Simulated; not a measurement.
# Li15Cl16, PBE: a self-consistent calculation at fixed positions

Program: an electronic-structure code (development build), plane waves with its own PAW datasets. The cell is a crystal's, with a point defect. It was generated, and needn't be a real material.

## Input

Lengths are in Å, energies in eV and positions fractional. Keys for the starting density, mixing and convergence are left out.

```yaml
crystal:
  lattice:
    - [-5.10670268, 5.10670268, 5.10670268]
    - [5.10670268, -5.10670268, 5.10670268]
    - [5.10670268, 5.10670268, -5.10670268]
  atoms:
    - { symbol: Li, position: [0.0, 0.25, 0.75] }
    - { symbol: Li, position: [0.0, 0.5, 0.5] }
    - { symbol: Li, position: [0.0, 0.75, 0.25] }
    - { symbol: Li, position: [0.25, 0.0, 0.75] }
    - { symbol: Li, position: [0.25, 0.25, 0.5] }
    - { symbol: Li, position: [0.25, 0.5, 0.25] }
    - { symbol: Li, position: [0.25, 0.75, 0.0] }
    - { symbol: Li, position: [0.5, 0.0, 0.5] }
    - { symbol: Li, position: [0.5, 0.25, 0.25] }
    - { symbol: Li, position: [0.5, 0.5, 0.0] }
    - { symbol: Li, position: [0.5, 0.75, 0.75] }
    - { symbol: Li, position: [0.75, 0.0, 0.25] }
    - { symbol: Li, position: [0.75, 0.25, 0.0] }
    - { symbol: Li, position: [0.75, 0.5, 0.75] }
    - { symbol: Li, position: [0.75, 0.75, 0.5] }
    - { symbol: Cl, position: [0.5, 0.5, 0.5] }
    - { symbol: Cl, position: [0.5, 0.75, 0.25] }
    - { symbol: Cl, position: [0.5, 0.0, 0.0] }
    - { symbol: Cl, position: [0.5, 0.25, 0.75] }
    - { symbol: Cl, position: [0.75, 0.5, 0.25] }
    - { symbol: Cl, position: [0.746870142, 0.746870142, 0.0], spin: 0.1667 }
    - { symbol: Cl, position: [0.746870142, 0.0, 0.746870142], spin: 0.1667 }
    - { symbol: Cl, position: [0.75, 0.25, 0.5] }
    - { symbol: Cl, position: [0.0, 0.5, 0.0] }
    - { symbol: Cl, position: [0.0, 0.746870142, 0.746870142], spin: 0.1667 }
    - { symbol: Cl, position: [0.0, 0.0, 0.5] }
    - { symbol: Cl, position: [0.0, 0.253129858, 0.253129858], spin: 0.1667 }
    - { symbol: Cl, position: [0.25, 0.5, 0.75] }
    - { symbol: Cl, position: [0.25, 0.75, 0.5] }
    - { symbol: Cl, position: [0.253129858, 0.0, 0.253129858], spin: 0.1667 }
    - { symbol: Cl, position: [0.253129858, 0.253129858, 0.0], spin: 0.1667 }
kpoints:
  mp_grid: { grid: [3, 3, 3], shift: [0.0, 0.0, 0.0] }
magnetization:
  spin_polarized: true
scf:
  occupations: { method: fermi_dirac }
hamiltonian:
  pseudopotentials: { kind: paw }
  xc: pbe
basis:
  ecutwfc: 420
```

## Result

- Free energy: -20396.0318 eV per cell, -657.9365 eV per atom (its zero depends on the PAW datasets)
- Energy extrapolated to zero smearing: -20395.8701 eV per cell
- Valence electrons: 157
- k-points at the start of the run: 4
- Spin: collinear, with every site's spin moment under 0.01 μB

Electrons near each atom are the smooth valence density's integral over a sphere (radii in Å: Li 1.40, Cl 1.28). The spheres may overlap, only waves up to 11 Å⁻¹ are summed, and the values aren't ionic charges.

| Atom | Electrons |
|---|---|
| Li 1 | 2.67 |
| Li 2 | 2.70 |
| Li 3 | 2.67 |
| Li 4 | 2.67 |
| Li 5 | 2.67 |
| Li 6 | 2.67 |
| Li 7 | 2.67 |
| Li 8 | 2.70 |
| Li 9 | 2.67 |
| Li 10 | 2.70 |
| Li 11 | 2.67 |
| Li 12 | 2.67 |
| Li 13 | 2.67 |
| Li 14 | 2.67 |
| Li 15 | 2.67 |
| Cl 16 | 6.26 |
| Cl 17 | 6.26 |
| Cl 18 | 6.26 |
| Cl 19 | 6.26 |
| Cl 20 | 6.26 |
| Cl 21 | 6.22 |
| Cl 22 | 6.22 |
| Cl 23 | 6.26 |
| Cl 24 | 6.26 |
| Cl 25 | 6.22 |
| Cl 26 | 6.26 |
| Cl 27 | 6.22 |
| Cl 28 | 6.26 |
| Cl 29 | 6.26 |
| Cl 30 | 6.22 |
| Cl 31 | 6.22 |

Long-wave Fourier components of the smooth valence density, as its integral over the cell times exp(-iG·r), in electrons:

| h k l | d, Å | Re | Im |
|---|---|---|---|
| 0 0 1 | 7.222 | -3.03 | 0.00 |
| 0 1 0 | 7.222 | -3.03 | 0.00 |
| 0 1 -1 | 7.222 | -3.03 | 0.00 |
| 1 0 0 | 7.222 | -3.03 | 0.00 |
| 1 0 -1 | 7.222 | -3.03 | 0.00 |
| 1 -1 0 | 7.222 | -3.03 | 0.00 |
| 1 1 -1 | 5.107 | -2.22 | 0.00 |
| 1 -1 1 | 5.107 | -2.22 | 0.00 |
| 1 -1 -1 | 5.107 | -2.22 | 0.00 |
| 0 2 -1 | 4.170 | -2.53 | 0.00 |
| 1 1 0 | 4.170 | -2.53 | 0.00 |
| 1 1 -2 | 4.170 | -2.53 | 0.00 |
| 2 0 -1 | 4.170 | -2.53 | 0.00 |
| 0 1 1 | 4.170 | -2.53 | 0.00 |

This state isn't known to be the ground state.
